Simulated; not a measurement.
# WNb3S8Ga, r2SCAN: a self-consistent calculation at fixed positions

Program: an electronic-structure code (development build), plane waves with its own PAW datasets. The cell is a crystal's, with a point defect. It was generated, and needn't be a real material.

## Input

Lengths are in Å, energies in eV and positions fractional. Keys for the starting density, mixing and convergence are left out.

```yaml
crystal:
  lattice:
    - [0.117956, 4.657095, 4.884885]
    - [5.132714, -0.16059, 5.16343]
    - [5.004156, 4.807082, -0.032032]
  atoms:
    - { symbol: W, position: [0.396059, 0.390502, 0.399554] }
    - { symbol: Nb, position: [0.805995, 0.399677, 0.398418] }
    - { symbol: Nb, position: [0.394585, 0.399335, 0.814355] }
    - { symbol: Nb, position: [0.39681, 0.819548, 0.404435] }
    - { symbol: S, position: [0.632513, 0.647888, 0.634351] }
    - { symbol: S, position: [0.099657, 0.625855, 0.633754] }
    - { symbol: S, position: [0.632601, 0.638135, 0.093914] }
    - { symbol: S, position: [0.637744, 0.093149, 0.633136] }
    - { symbol: S, position: [0.124999, 0.133926, 0.134039] }
    - { symbol: S, position: [0.604371, 0.137345, 0.122438] }
    - { symbol: S, position: [0.122193, 0.12887, 0.606555] }
    - { symbol: S, position: [0.130403, 0.590231, 0.138114] }
    - { symbol: Ga, position: [0.989151, 0.997275, 0.997727] }
kpoints:
  mp_grid: { grid: [3, 3, 3], shift: [0.5, 0.5, 0.0] }
magnetization:
  spin_polarized: false
scf:
  occupations: { method: fermi_dirac }
  lower_state_search: "off"
hamiltonian:
  pseudopotentials: { kind: paw }
  xc: r2scan
basis:
  ecutwfc: 500
```

## Result

- Free energy: -35138.0413 eV per cell, -2702.9263 eV per atom (its zero depends on the PAW datasets)
- Energy extrapolated to zero smearing: -35137.9545 eV per cell
- Valence electrons: 114
- k-points at the start of the run: 14
- Spin: not polarised

Electrons near each atom are the smooth valence density's integral over a sphere (radii in Å: W 1.40, Nb 1.40, S 1.32, Ga 1.40). The spheres may overlap, only waves up to 11 Å⁻¹ are summed, and the values aren't ionic charges.

| Atom | Electrons |
|---|---|
| W 1 | 12.48 |
| Nb 2 | 11.56 |
| Nb 3 | 11.52 |
| Nb 4 | 11.48 |
| S 5 | 5.57 |
| S 6 | 5.60 |
| S 7 | 5.48 |
| S 8 | 5.51 |
| S 9 | 5.44 |
| S 10 | 5.59 |
| S 11 | 5.52 |
| S 12 | 5.48 |
| Ga 13 | 12.38 |

Long-wave Fourier components of the smooth valence density, as its integral over the cell times exp(-iG·r), in electrons:

| h k l | d, Å | Re | Im |
|---|---|---|---|
| 0 1 0 | 5.931 | -10.0 | -9.94 |
| 0 0 1 | 5.739 | -10.6 | -8.62 |
| 1 1 1 | 5.678 | -8.33 | 10.4 |
| 1 0 0 | 5.507 | -10.0 | -8.25 |
| 1 1 0 | 5.028 | 17.2 | 1.64 |
| 0 1 1 | 5.005 | 16.6 | 0.80 |
| 1 0 1 | 4.805 | 18.3 | 1.30 |
| 1 2 1 | 3.637 | 11.2 | 2.11 |
| 0 1 -1 | 3.589 | 13.1 | -0.43 |
| 1 1 2 | 3.466 | 11.3 | 0.94 |
| 1 -1 0 | 3.466 | 12.8 | 1.01 |
| 1 0 -1 | 3.463 | 12.7 | 0.91 |
| 2 1 1 | 3.370 | 11.3 | 1.09 |
| 1 2 0 | 3.116 | 17.4 | -11.1 |

This state isn't known to be the ground state.
